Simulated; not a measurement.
# PrAg2Si2, PBE +U: a self-consistent calculation at fixed positions

Program: an electronic-structure code (development build), plane waves with its own PAW datasets. The cell is strained, with displaced atoms. It was generated, and needn't be a real material.

## Input

Lengths are in Å, energies in eV and positions fractional. Keys for the starting density, mixing and convergence are left out.

```yaml
crystal:
  lattice:
    - [-0.006193, 4.355651, 0.00357]
    - [4.39326, -0.006193, 0.014116]
    - [2.175734, 2.170228, -5.495736]
  atoms:
    - { symbol: Pr, position: [0.035809, 0.006854, 0.991832], spin: 2.0 }
    - { symbol: Ag, position: [0.73296, 0.237395, 0.467289] }
    - { symbol: Ag, position: [0.253869, 0.786933, 0.549208] }
    - { symbol: Si, position: [0.493299, 0.351244, 0.204974] }
    - { symbol: Si, position: [0.634221, 0.645494, 0.73828] }
kpoints:
  mp_grid: { grid: [5, 5, 3], shift: [0.0, 0.0, 0.0] }
magnetization:
  spin_polarized: true
scf:
  occupations: { method: tetrahedron }
hamiltonian:
  pseudopotentials: { kind: paw }
  xc: pbe
  hubbard:
    projectors: all-electron-ortho-atomic
    sites: [{ species: Pr, l: f, u_eff: 3.62 }]
basis:
  ecutwfc: 420
```

## Result

- Free energy: -23387.2048 eV per cell, -4677.4410 eV per atom (its zero depends on the PAW datasets)
- Valence electrons: 59
- k-points at the start of the run: 38
- Spin: collinear
- Total spin moment of the cell: about 2.1 μB

Electrons near each atom are the smooth valence density's integral over a sphere (radii in Å: Pr 1.40, Ag 1.40, Si 1.40). The spheres may overlap, only waves up to 11 Å⁻¹ are summed, and the values aren't ionic charges. The spin moments are the program's own, from other spheres that don't overlap.

| Atom | Electrons | Spin moment, μB |
|---|---|---|
| Pr 1 | 10.32 | 2.02 |
| Ag 2 | 18.36 | 0.00 |
| Ag 3 | 18.31 | 0.00 |
| Si 4 | 3.52 | 0.00 |
| Si 5 | 3.44 | -0.01 |

Eigenvalues of the Hubbard occupation matrices (spin up; spin down):

- Pr 1 4f: 0.01 0.01 0.02 0.02 0.03 1.00 1.00; 0.00 0.00 0.00 0.01 0.01 0.01 0.01

Long-wave Fourier components of the smooth valence density, as its integral over the cell times exp(-iG·r), in electrons:

| h k l | d, Å | Re | Im |
|---|---|---|---|
| 0 0 1 | 5.505 | -21.8 | 2.26 |
| 0 1 0 | 4.089 | 10.0 | -0.74 |
| 0 1 1 | 4.071 | -7.53 | 0.95 |
| 1 0 0 | 4.052 | 2.27 | -0.41 |
| 1 0 1 | 4.048 | 15.2 | -0.95 |
| 1 -1 0 | 3.098 | -18.0 | -4.90 |
| 1 1 1 | 3.089 | -14.9 | 0.26 |
| 0 1 -1 | 2.825 | 8.83 | -0.77 |
| 1 0 -1 | 2.809 | 0.70 | -2.08 |
| 0 1 2 | 2.808 | 20.3 | -2.13 |
| 1 0 2 | 2.804 | -6.78 | 0.14 |
| 0 0 2 | 2.752 | 23.7 | -2.20 |
| 1 -1 1 | 2.703 | 26.9 | 1.05 |
| 1 1 0 | 2.700 | 27.4 | -2.14 |

This state isn't known to be the ground state. An open f shell has many self-consistent states, and a run often ends in a higher one.
